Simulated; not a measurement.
# Sn, r2SCAN: a self-consistent calculation at fixed positions

Program: an electronic-structure code (development build), plane waves with its own PAW datasets. The cell is a known structure type with other elements put in, at an estimated volume. It was generated, and needn't be a real material.

## Input

Lengths are in Å, energies in eV and positions fractional. Keys for the starting density, mixing and convergence are left out.

```yaml
crystal:
  lattice:
    - [0.0, 3.224247, 0.0]
    - [3.224247, 0.0, 0.0]
    - [1.612123, 1.612123, -2.473093]
  atoms:
    - { symbol: Sn, position: [0.0, 0.0, 0.0] }
kpoints:
  mp_grid: { grid: [7, 7, 7], shift: [0.0, 0.0, 0.5] }
magnetization:
  spin_polarized: false
scf:
  occupations: { method: fermi_dirac, width: 0.0116 }
  lower_state_search: "off"
hamiltonian:
  pseudopotentials: { kind: paw }
  xc: r2scan
basis:
  ecutwfc: 500
```

## Result

- Free energy: -6038.3993 eV per cell, -6038.3993 eV per atom (its zero depends on the PAW datasets)
- Energy extrapolated to zero smearing: -6038.3991 eV per cell
- Valence electrons: 14
- k-points at the start of the run: 40
- Spin: not polarised

Electrons near each atom are the smooth valence density's integral over a sphere (radii in Å: Sn 1.40). The spheres may overlap, only waves up to 11 Å⁻¹ are summed, and the values aren't ionic charges.

| Atom | Electrons |
|---|---|
| Sn 1 | 12.16 |

Long-wave Fourier components of the smooth valence density, as its integral over the cell times exp(-iG·r), in electrons:

| h k l | d, Å | Re | Im |
|---|---|---|---|
| 0 1 0 | 2.701 | 7.37 | 0.00 |
| 1 0 0 | 2.701 | 7.37 | 0.00 |
| 0 1 1 | 2.701 | 7.37 | 0.00 |
| 1 0 1 | 2.701 | 7.37 | 0.00 |
| 0 0 1 | 2.473 | 6.73 | 0.00 |
| 1 1 1 | 2.280 | 6.12 | 0.00 |
| 1 -1 0 | 2.280 | 6.12 | 0.00 |
| 1 1 0 | 1.676 | 4.02 | 0.00 |
| 1 -1 1 | 1.676 | 4.02 | 0.00 |
| 1 -1 -1 | 1.676 | 4.02 | 0.00 |
| 1 1 2 | 1.676 | 4.02 | 0.00 |
| 0 2 1 | 1.612 | 3.78 | 0.00 |
| 2 0 1 | 1.612 | 3.78 | 0.00 |
| 0 1 -1 | 1.468 | 3.15 | 0.00 |

This state isn't known to be the ground state.
